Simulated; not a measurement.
# Ni4C2, r2SCAN: a self-consistent calculation at fixed positions

Program: an electronic-structure code (development build), plane waves with its own PAW datasets. The cell is a known structure type with other elements put in, at an estimated volume. It was generated, and needn't be a real material.

## Input

Lengths are in Å, energies in eV and positions fractional. Keys for the starting density, mixing and convergence are left out.

```yaml
crystal:
  lattice:
    - [2.902619, 0.0, 0.0]
    - [0.0, 4.455278, 0.0]
    - [0.0, 0.0, 4.379329]
  atoms:
    - { symbol: Ni, position: [0.0, 0.347, 0.258] }
    - { symbol: Ni, position: [0.5, 0.153, 0.758] }
    - { symbol: Ni, position: [0.0, 0.653, 0.742] }
    - { symbol: Ni, position: [0.5, 0.847, 0.242] }
    - { symbol: C, position: [0.0, 0.0, 0.0] }
    - { symbol: C, position: [0.5, 0.5, 0.5] }
kpoints:
  mp_grid: { grid: [6, 4, 4], shift: [0.0, 0.0, 0.0] }
magnetization:
  spin_polarized: false
scf:
  occupations: { method: tetrahedron }
  lower_state_search: "off"
hamiltonian:
  pseudopotentials: { kind: paw }
  xc: r2scan
basis:
  ecutwfc: 500
```

## Result

- Free energy: -23883.2670 eV per cell, -3980.5445 eV per atom (its zero depends on the PAW datasets)
- Valence electrons: 80
- k-points at the start of the run: 36
- Spin: not polarised

Electrons near each atom are the smooth valence density's integral over a sphere (radii in Å: Ni 1.38, C 1.06). The spheres may overlap, only waves up to 11 Å⁻¹ are summed, and the values aren't ionic charges.

| Atom | Electrons |
|---|---|
| Ni 1 | 18.36 |
| Ni 2 | 18.36 |
| Ni 3 | 18.36 |
| Ni 4 | 18.36 |
| C 5 | 4.10 |
| C 6 | 4.10 |

Long-wave Fourier components of the smooth valence density, as its integral over the cell times exp(-iG·r), in electrons:

| h k l | d, Å | Re | Im |
|---|---|---|---|
| 0 1 1 | 3.123 | 6.39 | 0.00 |
| 0 1 -1 | 3.123 | 6.39 | 0.00 |
| 1 1 0 | 2.432 | -24.2 | 0.00 |
| 1 -1 0 | 2.432 | -24.2 | 0.00 |
| 1 0 1 | 2.419 | 1.06 | 0.00 |
| 1 0 -1 | 2.419 | 1.06 | 0.00 |
| 0 2 0 | 2.228 | -12.7 | 0.00 |
| 0 0 2 | 2.190 | -41.8 | 0.00 |
| 1 1 1 | 2.126 | -36.1 | 0.00 |
| 1 1 -1 | 2.126 | 36.1 | 0.00 |
| 1 -1 1 | 2.126 | 36.1 | 0.00 |
| 1 -1 -1 | 2.126 | -36.1 | 0.00 |
| 0 2 1 | 1.986 | 39.0 | 0.00 |
| 0 2 -1 | 1.986 | -39.0 | 0.00 |

This state isn't known to be the ground state.
